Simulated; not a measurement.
# HoBaFe2O5, a composed functional: a self-consistent calculation at fixed positions

Program: an electronic-structure code (development build), plane waves with its own PAW datasets. The cell is a slab in vacuum. It was generated, and needn't be a real material.

## Input

Lengths are in Å, energies in eV and positions fractional. Keys for the starting density, mixing and convergence are left out.

```yaml
crystal:
  lattice:
    - [3.847804, 0.0, 0.0]
    - [-0.041948, 7.486192, 0.0]
    - [0.0, 0.0, 19.44482979]
  atoms:
    - { symbol: Ho, position: [0.051056, 0.491666, 0.4457735] }
    - { symbol: Ba, position: [0.028815, 0.9881, 0.44934255] }
    - { symbol: Fe, position: [0.54594, 0.261385, 0.55107831] }
    - { symbol: Fe, position: [0.572087, 0.725679, 0.56286581] }
    - { symbol: O, position: [0.57421, 0.020759, 0.55533808] }
    - { symbol: O, position: [0.024683, 0.306813, 0.55126487] }
    - { symbol: O, position: [0.016429, 0.649644, 0.55075203] }
    - { symbol: O, position: [0.535729, 0.322619, 0.4371342] }
    - { symbol: O, position: [0.496498, 0.685721, 0.45251678] }
kpoints:
  mp_grid: { grid: [5, 3, 1], shift: [0.0, 0.0, 0.0] }
magnetization:
  spin_polarized: false
scf:
  occupations: { method: gaussian, width: 0.047 }
  lower_state_search: "off"
hamiltonian:
  pseudopotentials: { kind: paw }
  xc:
    exchange: { pbe: { weight: 1.0, kappa: 0.518, mu: 0.1523 } }
    correlation: pbesol
efield:
  axis: 3
  dipole_correction: true
basis:
  ecutwfc: 420
```

## Result

- Free energy: -28850.3022 eV per cell, -3205.5891 eV per atom (its zero depends on the PAW datasets)
- Energy extrapolated to zero smearing: -28850.2732 eV per cell
- Valence electrons: 93
- k-points at the start of the run: 8
- Spin: not polarised

Electrons near each atom are the smooth valence density's integral over a sphere (radii in Å: Ho 1.40, Ba 1.40, Fe 1.40, O 0.95). The spheres may overlap, only waves up to 11 Å⁻¹ are summed, and the values aren't ionic charges.

| Atom | Electrons |
|---|---|
| Ho 1 | 19.02 |
| Ba 2 | 7.33 |
| Fe 3 | 16.01 |
| Fe 4 | 15.52 |
| O 5 | 5.54 |
| O 6 | 5.54 |
| O 7 | 5.54 |
| O 8 | 5.53 |
| O 9 | 5.53 |

Long-wave Fourier components of the smooth valence density, as its integral over the cell times exp(-iG·r), in electrons:

| h k l | d, Å | Re | Im |
|---|---|---|---|
| 0 0 1 | 19.445 | -86.6 | 3.00 |
| 0 0 2 | 9.722 | 68.7 | -5.73 |
| 0 1 0 | 7.486 | -19.0 | -1.99 |
| 0 1 1 | 6.986 | 16.7 | 6.68 |
| 0 1 -1 | 6.986 | 18.8 | -2.63 |
| 0 0 3 | 6.482 | -43.3 | 7.85 |
| 0 1 2 | 5.931 | -12.7 | -10.7 |
| 0 1 -2 | 5.931 | -15.8 | 6.48 |
| 0 1 3 | 4.900 | 7.97 | 13.5 |
| 0 1 -3 | 4.900 | 10.3 | -9.10 |
| 0 0 4 | 4.861 | 15.3 | -9.00 |
| 0 1 4 | 4.077 | -3.36 | -14.6 |
| 0 1 -4 | 4.077 | -2.95 | 10.3 |
| 0 0 5 | 3.889 | 10.5 | 8.97 |

This state isn't known to be the ground state.
